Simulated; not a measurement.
# Co3SbO7, r2SCAN: a self-consistent calculation at fixed positions

Program: an electronic-structure code (development build), plane waves with its own PAW datasets. The cell is a known structure type with other elements put in, at an estimated volume. It was generated, and needn't be a real material.

## Input

Lengths are in Å, energies in eV and positions fractional. Keys for the starting density, mixing and convergence are left out.

```yaml
crystal:
  lattice:
    - [4.09229079, 2.36268259, 2.33869899]
    - [-4.09229079, 2.36268259, 2.33869899]
    - [0.0, -4.72537415, 2.33869899]
  atoms:
    - { symbol: Co, position: [0.5395, 0.1485, 0.5395] }
    - { symbol: Co, position: [0.5395, 0.5395, 0.1485] }
    - { symbol: Co, position: [0.1485, 0.5395, 0.5395] }
    - { symbol: Sb, position: [0.0, 0.0, 0.0] }
    - { symbol: O, position: [0.2289, 0.2289, 0.2289] }
    - { symbol: O, position: [0.3895, 0.7668, 0.3895] }
    - { symbol: O, position: [0.3895, 0.3895, 0.7668] }
    - { symbol: O, position: [0.7668, 0.3895, 0.3895] }
    - { symbol: O, position: [0.833, 0.144, 0.833] }
    - { symbol: O, position: [0.833, 0.833, 0.144] }
    - { symbol: O, position: [0.144, 0.833, 0.833] }
kpoints:
  mp_grid: { grid: [4, 4, 4], shift: [0.5, 0.5, 0.5] }
magnetization:
  spin_polarized: false
scf:
  occupations: { method: fermi_dirac }
  lower_state_search: "off"
hamiltonian:
  pseudopotentials: { kind: paw }
  xc: r2scan
basis:
  ecutwfc: 500
```

## Result

- Free energy: -25851.9170 eV per cell, -2350.1743 eV per atom (its zero depends on the PAW datasets)
- Energy extrapolated to zero smearing: -25851.7905 eV per cell
- Valence electrons: 108
- k-points at the start of the run: 10
- Spin: not polarised

Electrons near each atom are the smooth valence density's integral over a sphere (radii in Å: Co 1.39, Sb 1.40, O 0.95). The spheres may overlap, only waves up to 11 Å⁻¹ are summed, and the values aren't ionic charges.

| Atom | Electrons |
|---|---|
| Co 1 | 16.73 |
| Co 2 | 16.73 |
| Co 3 | 16.73 |
| Sb 4 | 18.67 |
| O 5 | 6.04 |
| O 6 | 5.59 |
| O 7 | 5.59 |
| O 8 | 5.59 |
| O 9 | 6.17 |
| O 10 | 6.17 |
| O 11 | 6.17 |

Long-wave Fourier components of the smooth valence density, as its integral over the cell times exp(-iG·r), in electrons:

| h k l | d, Å | Re | Im |
|---|---|---|---|
| 0 1 0 | 4.986 | -6.27 | -6.31 |
| 0 0 1 | 4.986 | -6.27 | -6.31 |
| 1 0 0 | 4.986 | -6.27 | -6.31 |
| 0 1 -1 | 4.092 | 7.22 | 0.00 |
| 1 0 -1 | 4.092 | 7.22 | 0.00 |
| 1 -1 0 | 4.092 | 7.22 | 0.00 |
| 1 1 -1 | 3.163 | 42.9 | -17.7 |
| 1 -1 -1 | 3.163 | 42.9 | 17.7 |
| 1 -1 1 | 3.163 | 42.9 | -17.7 |
| 0 1 1 | 3.144 | 19.0 | 18.5 |
| 1 1 0 | 3.144 | 19.0 | 18.5 |
| 1 0 1 | 3.144 | 19.0 | 18.5 |
| 1 -2 0 | 2.503 | 5.34 | -11.9 |
| 0 1 -2 | 2.503 | 5.34 | -11.9 |

This state isn't known to be the ground state.
